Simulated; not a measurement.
# Pt2Ca2I6, a composed functional: a self-consistent calculation at fixed positions

Program: an electronic-structure code (development build), plane waves with its own PAW datasets. The cell is a known structure type with other elements put in, at an estimated volume. It was generated, and needn't be a real material.

## Input

Lengths are in Å, energies in eV and positions fractional. Keys for the starting density, mixing and convergence are left out.

```yaml
crystal:
  lattice:
    - [3.218046, 3.785285, 5.632983]
    - [3.218046, -3.785285, 5.632983]
    - [8.327435, 0.0, 0.0]
  atoms:
    - { symbol: Pt, position: [0.0, 0.0, 0.0] }
    - { symbol: Pt, position: [0.5, 0.5, 0.5] }
    - { symbol: Ca, position: [0.7328, 0.7328, 0.7643] }
    - { symbol: Ca, position: [0.2672, 0.2672, 0.2357] }
    - { symbol: I, position: [0.27012, 0.80132, 0.18228] }
    - { symbol: I, position: [0.19868, 0.72988, 0.81772] }
    - { symbol: I, position: [0.72988, 0.19868, 0.81772] }
    - { symbol: I, position: [0.80132, 0.27012, 0.18228] }
    - { symbol: I, position: [0.71716, 0.71716, 0.35074] }
    - { symbol: I, position: [0.28284, 0.28284, 0.64926] }
kpoints:
  mp_grid: { grid: [3, 3, 3], shift: [0.5, 0.5, 0.5] }
magnetization:
  spin_polarized: false
scf:
  occupations: { method: fermi_dirac }
  lower_state_search: "off"
hamiltonian:
  pseudopotentials: { kind: paw }
  xc: { exchange: { pbe: 0.2, rpbe: 0.8 }, correlation: lyp }
basis:
  ecutwfc: 420
```

## Result

- Free energy: -73783.4859 eV per cell, -7378.3486 eV per atom (its zero depends on the PAW datasets)
- Energy extrapolated to zero smearing: -73783.4811 eV per cell
- Valence electrons: 158
- k-points at the start of the run: 10
- Spin: not polarised

Electrons near each atom are the smooth valence density's integral over a sphere (radii in Å: Pt 1.40, Ca 1.40, I 1.40). The spheres may overlap, only waves up to 11 Å⁻¹ are summed, and the values aren't ionic charges.

| Atom | Electrons |
|---|---|
| Pt 1 | 17.31 |
| Pt 2 | 17.17 |
| Ca 3 | 8.17 |
| Ca 4 | 8.17 |
| I 5 | 15.18 |
| I 6 | 15.18 |
| I 7 | 15.18 |
| I 8 | 15.18 |
| I 9 | 15.22 |
| I 10 | 15.22 |

Long-wave Fourier components of the smooth valence density, as its integral over the cell times exp(-iG·r), in electrons:

| h k l | d, Å | Re | Im |
|---|---|---|---|
| 0 0 1 | 7.231 | 8.64 | 0.00 |
| 0 1 0 | 6.284 | -2.29 | 0.00 |
| 1 0 0 | 6.284 | -2.29 | 0.00 |
| 1 1 1 | 6.168 | 7.07 | 0.00 |
| 1 1 0 | 5.633 | 41.2 | 0.00 |
| 0 1 1 | 5.566 | 42.7 | 0.00 |
| 1 0 1 | 5.566 | 42.7 | 0.00 |
| 0 1 -1 | 4.202 | 27.0 | 0.00 |
| 1 0 -1 | 4.202 | 27.0 | 0.00 |
| 1 1 2 | 4.106 | 10.8 | 0.00 |
| 1 -1 0 | 3.785 | 15.7 | 0.00 |
| 1 2 1 | 3.754 | 13.2 | 0.00 |
| 2 1 1 | 3.754 | 13.2 | 0.00 |
| 1 1 -1 | 3.651 | 52.4 | 0.00 |

This state isn't known to be the ground state.
